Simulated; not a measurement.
# NiAgAl2, r2SCAN: a self-consistent calculation at fixed positions

Program: an electronic-structure code (development build), plane waves with its own PAW datasets. The cell is a known structure type with other elements put in, then strained and with its atoms displaced. It was generated, and needn't be a real material.

## Input

Lengths are in Å, energies in eV and positions fractional. Keys for the starting density, mixing and convergence are left out.

```yaml
crystal:
  lattice:
    - [3.179773, -0.0027, 6.4e-05]
    - [-1.592225, 2.717707, 0.007893]
    - [0.001693, -1.791834, 6.612184]
  atoms:
    - { symbol: Ni, position: [0.510311, 0.97168, 0.515039] }
    - { symbol: Ag, position: [0.975652, 0.983264, 0.008938] }
    - { symbol: Al, position: [0.081827, 0.241438, 0.355982] }
    - { symbol: Al, position: [0.910902, 0.741156, 0.635298] }
kpoints:
  mp_grid: { grid: [7, 7, 3], shift: [0.0, 0.0, 0.0] }
magnetization:
  spin_polarized: false
scf:
  occupations: { method: fermi_dirac }
  lower_state_search: "off"
hamiltonian:
  pseudopotentials: { kind: paw }
  xc: r2scan
basis:
  ecutwfc: 500
```

## Result

- Free energy: -14525.2463 eV per cell, -3631.3116 eV per atom (its zero depends on the PAW datasets)
- Energy extrapolated to zero smearing: -14525.2246 eV per cell
- Valence electrons: 43
- k-points at the start of the run: 74
- Spin: not polarised

Electrons near each atom are the smooth valence density's integral over a sphere (radii in Å: Ni 1.38, Ag 1.40, Al 1.40). The spheres may overlap, only waves up to 11 Å⁻¹ are summed, and the values aren't ionic charges.

| Atom | Electrons |
|---|---|
| Ni 1 | 19.15 |
| Ag 2 | 18.15 |
| Al 3 | 3.38 |
| Al 4 | 3.80 |

Long-wave Fourier components of the smooth valence density, as its integral over the cell times exp(-iG·r), in electrons:

| h k l | d, Å | Re | Im |
|---|---|---|---|
| 0 0 1 | 6.617 | -2.36 | 0.55 |
| 0 0 2 | 3.309 | 27.3 | -4.27 |
| 1 -1 0 | 2.721 | -0.75 | 3.74 |
| 1 0 0 | 2.717 | -0.99 | 2.63 |
| 0 1 -1 | 2.689 | -0.68 | -1.65 |
| 1 -1 1 | 2.645 | 23.7 | -4.39 |
| 1 0 -1 | 2.641 | 23.8 | 2.75 |
| 0 1 0 | 2.624 | 23.8 | 3.46 |
| 1 -1 -1 | 2.406 | 22.1 | -0.69 |
| 1 0 1 | 2.403 | 22.0 | -0.95 |
| 0 1 -2 | 2.377 | 21.0 | 6.55 |
| 1 -1 2 | 2.256 | -0.73 | 4.14 |
| 1 0 -2 | 2.253 | -1.92 | 1.16 |
| 0 1 1 | 2.248 | -1.66 | -0.54 |

This state isn't known to be the ground state.
